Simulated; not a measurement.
# K7F8, r2SCAN: a self-consistent calculation at fixed positions

Program: an electronic-structure code (development build), plane waves with its own PAW datasets. The cell is a crystal's, with a point defect. It was generated, and needn't be a real material.

## Input

Lengths are in Å, energies in eV and positions fractional. Keys for the starting density, mixing and convergence are left out.

```yaml
crystal:
  lattice:
    - [0.0, 5.3399507, 5.3399507]
    - [5.3399507, 0.0, 5.3399507]
    - [5.3399507, 5.3399507, 0.0]
  atoms:
    - { symbol: K, position: [0.0, 0.0, 0.5] }
    - { symbol: K, position: [0.0, 0.5, 0.0] }
    - { symbol: K, position: [0.0, 0.5, 0.5] }
    - { symbol: K, position: [0.5, 0.0, 0.0] }
    - { symbol: K, position: [0.5, 0.0, 0.5] }
    - { symbol: K, position: [0.5, 0.5, 0.0] }
    - { symbol: K, position: [0.5, 0.5, 0.5] }
    - { symbol: F, position: [0.25, 0.25, 0.25] }
    - { symbol: F, position: [0.25, 0.25, 0.75], spin: 0.1667 }
    - { symbol: F, position: [0.25, 0.75, 0.25], spin: 0.1667 }
    - { symbol: F, position: [0.25, 0.75, 0.75], spin: 0.1667 }
    - { symbol: F, position: [0.75, 0.25, 0.25], spin: 0.1667 }
    - { symbol: F, position: [0.75, 0.25, 0.75], spin: 0.1667 }
    - { symbol: F, position: [0.75, 0.75, 0.25], spin: 0.1667 }
    - { symbol: F, position: [0.75, 0.75, 0.75] }
kpoints:
  mp_grid: { grid: [3, 3, 3], shift: [0.0, 0.0, 0.0] }
magnetization:
  spin_polarized: true
scf:
  occupations: { method: gaussian, width: 0.0227 }
hamiltonian:
  pseudopotentials: { kind: paw }
  xc: r2scan
basis:
  ecutwfc: 500
```

## Result

- Free energy: -17292.1964 eV per cell, -1152.8131 eV per atom (its zero depends on the PAW datasets)
- Energy extrapolated to zero smearing: -17292.1940 eV per cell
- Valence electrons: 119
- k-points at the start of the run: 4
- Spin: collinear
- Total spin moment of the cell: about 1.0 μB

Electrons near each atom are the smooth valence density's integral over a sphere (radii in Å: K 1.40, F 0.96). The spheres may overlap, only waves up to 11 Å⁻¹ are summed, and the values aren't ionic charges. The spin moments are the program's own, from other spheres that don't overlap.

| Atom | Electrons | Spin moment, μB |
|---|---|---|
| K 1 | 7.86 | 0.00 |
| K 2 | 7.86 | 0.00 |
| K 3 | 7.86 | 0.00 |
| K 4 | 7.86 | 0.00 |
| K 5 | 7.86 | 0.00 |
| K 6 | 7.86 | 0.00 |
| K 7 | 7.86 | 0.01 |
| F 8 | 6.71 | 0.01 |
| F 9 | 6.65 | 0.16 |
| F 10 | 6.65 | 0.16 |
| F 11 | 6.65 | 0.16 |
| F 12 | 6.65 | 0.16 |
| F 13 | 6.65 | 0.16 |
| F 14 | 6.65 | 0.16 |
| F 15 | 6.71 | 0.01 |

Long-wave Fourier components of the smooth valence density, as its integral over the cell times exp(-iG·r), in electrons:

| h k l | d, Å | Re | Im |
|---|---|---|---|
| 0 0 1 | 6.166 | -7.40 | 0.00 |
| 0 1 0 | 6.166 | -7.40 | 0.00 |
| 1 0 0 | 6.166 | -7.40 | 0.00 |
| 1 1 1 | 6.166 | -7.40 | 0.00 |
| 0 1 1 | 5.340 | -7.22 | 0.00 |
| 1 0 1 | 5.340 | -7.22 | 0.00 |
| 1 1 0 | 5.340 | -7.22 | 0.00 |
| 0 1 -1 | 3.776 | -5.94 | 0.00 |
| 1 0 -1 | 3.776 | -5.94 | 0.00 |
| 1 1 2 | 3.776 | -5.94 | 0.00 |
| 1 2 1 | 3.776 | -5.94 | 0.00 |
| 1 -1 0 | 3.776 | -5.94 | 0.00 |
| 2 1 1 | 3.776 | -5.94 | 0.00 |
| 0 1 2 | 3.220 | -5.36 | 0.00 |

This state isn't known to be the ground state.
